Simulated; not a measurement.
# Se4Ce2Rb2, PBE: a self-consistent calculation at fixed positions

Program: an electronic-structure code (development build), plane waves with its own PAW datasets. The cell matches entry 4318770 of the Crystallography Open Database, at 0.987 times its volume per atom.

## Input

Lengths are in Å, energies in eV and positions fractional. Keys for the starting density, mixing and convergence are left out.

```yaml
crystal:
  lattice:
    - [0.0, 2.52180489, 15.70095835]
    - [-2.18395472, -1.2609124, 15.70095835]
    - [2.18395472, -1.2609124, 15.70095835]
  atoms:
    - { symbol: Se, position: [0.11725, 0.11725, 0.11725] }
    - { symbol: Se, position: [0.61725, 0.61725, 0.61725] }
    - { symbol: Se, position: [0.38275, 0.38275, 0.38275] }
    - { symbol: Se, position: [0.88275, 0.88275, 0.88275] }
    - { symbol: Ce, position: [0.25, 0.25, 0.25] }
    - { symbol: Ce, position: [0.75, 0.75, 0.75] }
    - { symbol: Rb, position: [0.0, 0.0, 0.0] }
    - { symbol: Rb, position: [0.5, 0.5, 0.5] }
kpoints:
  mp_grid: { grid: [5, 5, 5], shift: [0.5, 0.5, 0.5] }
magnetization:
  spin_polarized: true
scf:
  occupations: { method: fermi_dirac }
hamiltonian:
  pseudopotentials: { kind: paw }
  xc: pbe
basis:
  ecutwfc: 420
```

## Result

- Free energy: -41575.8113 eV per cell, -5196.9764 eV per atom (its zero depends on the PAW datasets)
- Energy extrapolated to zero smearing: -41575.6350 eV per cell
- Valence electrons: 106
- k-points at the start of the run: 19
- Spin: collinear
- Total spin moment of the cell: about 2.0 μB

Electrons near each atom are the smooth valence density's integral over a sphere (radii in Å: Se 1.40, Ce 1.40, Rb 1.40). The spheres may overlap, only waves up to 11 Å⁻¹ are summed, and the values aren't ionic charges. The spin moments are the program's own, from other spheres that don't overlap.

| Atom | Electrons | Spin moment, μB |
|---|---|---|
| Se 1 | 15.09 | -0.02 |
| Se 2 | 15.09 | -0.02 |
| Se 3 | 15.09 | -0.02 |
| Se 4 | 15.09 | -0.02 |
| Ce 5 | 9.26 | 0.97 |
| Ce 6 | 9.26 | 0.97 |
| Rb 7 | 7.47 | 0.00 |
| Rb 8 | 7.47 | 0.00 |

Long-wave Fourier components of the smooth valence density, as its integral over the cell times exp(-iG·r), in electrons:

| h k l | d, Å | Re | Im |
|---|---|---|---|
| 2 2 2 | 7.851 | -22.2 | 0.00 |
| 4 4 4 | 3.925 | -18.3 | 0.00 |
| 0 1 1 | 3.735 | 3.08 | 0.00 |
| 1 0 1 | 3.735 | 3.08 | 0.00 |
| 1 1 0 | 3.735 | 3.08 | 0.00 |
| 2 1 1 | 3.602 | -25.7 | 0.00 |
| 1 2 1 | 3.602 | -25.7 | 0.00 |
| 1 1 2 | 3.602 | -25.7 | 0.00 |
| 2 3 3 | 3.183 | 61.2 | 0.00 |
| 3 3 2 | 3.183 | 61.2 | 0.00 |
| 3 2 3 | 3.183 | 61.2 | 0.00 |
| 4 3 3 | 2.949 | 19.4 | 0.00 |
| 3 4 3 | 2.949 | 19.4 | 0.00 |
| 3 3 4 | 2.949 | 19.4 | 0.00 |

This state isn't known to be the ground state. An open f shell has many self-consistent states, and a run often ends in a higher one.
